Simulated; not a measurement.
# Li2Cu4S8Na2, r2SCAN: a self-consistent calculation at fixed positions

Program: an electronic-structure code (development build), plane waves with its own PAW datasets. The cell is a known structure type with other elements put in, at an estimated volume. It was generated, and needn't be a real material.

## Input

Lengths are in Å, energies in eV and positions fractional. Keys for the starting density, mixing and convergence are left out.

```yaml
crystal:
  lattice:
    - [-7.278204, 0.0, 0.0]
    - [0.0, 0.0, 5.426714]
    - [0.0, 8.998497, 2.713357]
  atoms:
    - { symbol: Li, position: [0.75, 0.8638, 0.7756] }
    - { symbol: Li, position: [0.25, 0.6394, 0.2244] }
    - { symbol: Cu, position: [0.75, 0.3578, 0.7884] }
    - { symbol: Cu, position: [0.25, 0.1462, 0.2116] }
    - { symbol: Cu, position: [0.5, 0.728, 0.0] }
    - { symbol: Cu, position: [0.0, 0.728, 0.0] }
    - { symbol: S, position: [0.75, 0.9936, 0.986] }
    - { symbol: S, position: [0.25, 0.9796, 0.014] }
    - { symbol: S, position: [0.4995, 0.616, 0.7842] }
    - { symbol: S, position: [0.5005, 0.4002, 0.2158] }
    - { symbol: S, position: [0.0005, 0.616, 0.7842] }
    - { symbol: S, position: [0.9995, 0.4002, 0.2158] }
    - { symbol: S, position: [0.75, 0.215, 0.5802] }
    - { symbol: S, position: [0.25, 0.7952, 0.4198] }
    - { symbol: Na, position: [0.75, 0.8259, 0.3614] }
    - { symbol: Na, position: [0.25, 0.1873, 0.6386] }
kpoints:
  mp_grid: { grid: [3, 4, 2], shift: [0.5, 0.5, 0.0] }
magnetization:
  spin_polarized: false
scf:
  occupations: { method: fermi_dirac }
  lower_state_search: "off"
hamiltonian:
  pseudopotentials: { kind: paw }
  xc: r2scan
basis:
  ecutwfc: 500
```

## Result

- Free energy: -37164.2770 eV per cell, -2322.7673 eV per atom (its zero depends on the PAW datasets)
- Energy extrapolated to zero smearing: -37164.0537 eV per cell
- Valence electrons: 148
- k-points at the start of the run: 8
- Spin: not polarised

Electrons near each atom are the smooth valence density's integral over a sphere (radii in Å: Li 1.40, Cu 1.40, S 1.32, Na 1.40). The spheres may overlap, only waves up to 11 Å⁻¹ are summed, and the values aren't ionic charges.

| Atom | Electrons |
|---|---|
| Li 1 | 3.58 |
| Li 2 | 3.58 |
| Cu 3 | 18.70 |
| Cu 4 | 18.70 |
| Cu 5 | 18.74 |
| Cu 6 | 18.74 |
| S 7 | 5.32 |
| S 8 | 5.32 |
| S 9 | 5.22 |
| S 10 | 5.22 |
| S 11 | 5.22 |
| S 12 | 5.22 |
| S 13 | 5.13 |
| S 14 | 5.13 |
| Na 15 | 8.05 |
| Na 16 | 8.05 |

Long-wave Fourier components of the smooth valence density, as its integral over the cell times exp(-iG·r), in electrons:

| h k l | d, Å | Re | Im |
|---|---|---|---|
| 0 0 1 | 8.998 | 41.3 | 0.00 |
| 1 0 1 | 5.659 | -32.0 | 0.00 |
| 1 0 -1 | 5.659 | 32.0 | 0.00 |
| 0 1 0 | 5.196 | -1.42 | 11.8 |
| 0 1 1 | 5.196 | -1.42 | 11.8 |
| 0 0 2 | 4.499 | -5.55 | 0.00 |
| 1 1 0 | 4.229 | -5.36 | -16.9 |
| 1 1 1 | 4.229 | 5.36 | 16.9 |
| 1 -1 0 | 4.229 | 5.36 | -16.9 |
| 1 -1 -1 | 4.229 | -5.36 | 16.9 |
| 0 1 2 | 4.024 | -9.29 | 43.8 |
| 0 1 -1 | 4.024 | -9.29 | 43.8 |
| 1 0 2 | 3.827 | -25.2 | 0.00 |
| 1 0 -2 | 3.827 | 25.2 | 0.00 |

This state isn't known to be the ground state.
